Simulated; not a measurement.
# O2Rb2Hg, PBE: a self-consistent calculation at fixed positions

Program: an electronic-structure code (development build), plane waves with its own PAW datasets. The cell is strained, with displaced atoms. It was generated, and needn't be a real material.

## Input

Lengths are in Å, energies in eV and positions fractional. Keys for the starting density, mixing and convergence are left out.

```yaml
crystal:
  lattice:
    - [0.017438, 4.18513, 0.01813]
    - [4.190185, 0.017438, -0.012499]
    - [2.125283, 2.070139, -7.177465]
  atoms:
    - { symbol: O, position: [0.177621, 0.155444, 0.724792] }
    - { symbol: O, position: [0.925697, 0.809915, 0.279723] }
    - { symbol: Rb, position: [0.333144, 0.416281, 0.33427] }
    - { symbol: Rb, position: [0.634111, 0.646437, 0.674068] }
    - { symbol: Hg, position: [0.957956, 0.017873, 0.007313] }
kpoints:
  mp_grid: { grid: [5, 5, 3], shift: [0.5, 0.5, 0.5] }
magnetization:
  spin_polarized: false
scf:
  occupations: { method: fermi_dirac }
  lower_state_search: "off"
hamiltonian:
  pseudopotentials: { kind: paw }
  xc: pbe
basis:
  ecutwfc: 420
```

## Result

- Free energy: -21482.6693 eV per cell, -4296.5339 eV per atom (its zero depends on the PAW datasets)
- Energy extrapolated to zero smearing: -21482.6693 eV per cell
- Valence electrons: 50
- k-points at the start of the run: 38
- Spin: not polarised

Electrons near each atom are the smooth valence density's integral over a sphere (radii in Å: O 0.95, Rb 1.40, Hg 1.40). The spheres may overlap, only waves up to 11 Å⁻¹ are summed, and the values aren't ionic charges.

| Atom | Electrons |
|---|---|
| O 1 | 5.53 |
| O 2 | 5.57 |
| Rb 3 | 7.54 |
| Rb 4 | 7.49 |
| Hg 5 | 18.73 |

Long-wave Fourier components of the smooth valence density, as the integral over the cell of the density times exp(-iG·r), in electrons:

| h k l | d, Å | Re | Im |
|---|---|---|---|
| 0 0 1 | 7.180 | 8.74 | -0.61 |
| 0 1 1 | 4.029 | 20.8 | -1.04 |
| 1 0 0 | 4.027 | 15.1 | 0.93 |
| 0 1 0 | 4.016 | 11.6 | 0.47 |
| 1 0 1 | 4.008 | 15.7 | 0.89 |
| 0 0 2 | 3.590 | -1.07 | -0.73 |
| 1 0 -1 | 3.164 | 13.8 | 7.45 |
| 0 1 2 | 3.162 | 14.2 | -5.30 |
| 0 1 -1 | 3.143 | 12.3 | -3.37 |
| 1 0 2 | 3.137 | 13.6 | 5.56 |
| 1 1 1 | 2.973 | 28.4 | -1.62 |
| 1 -1 0 | 2.949 | 26.8 | 3.29 |
| 1 1 0 | 2.749 | 8.11 | 2.36 |
| 1 1 2 | 2.745 | 5.35 | 1.62 |

This state isn't known to be the ground state.
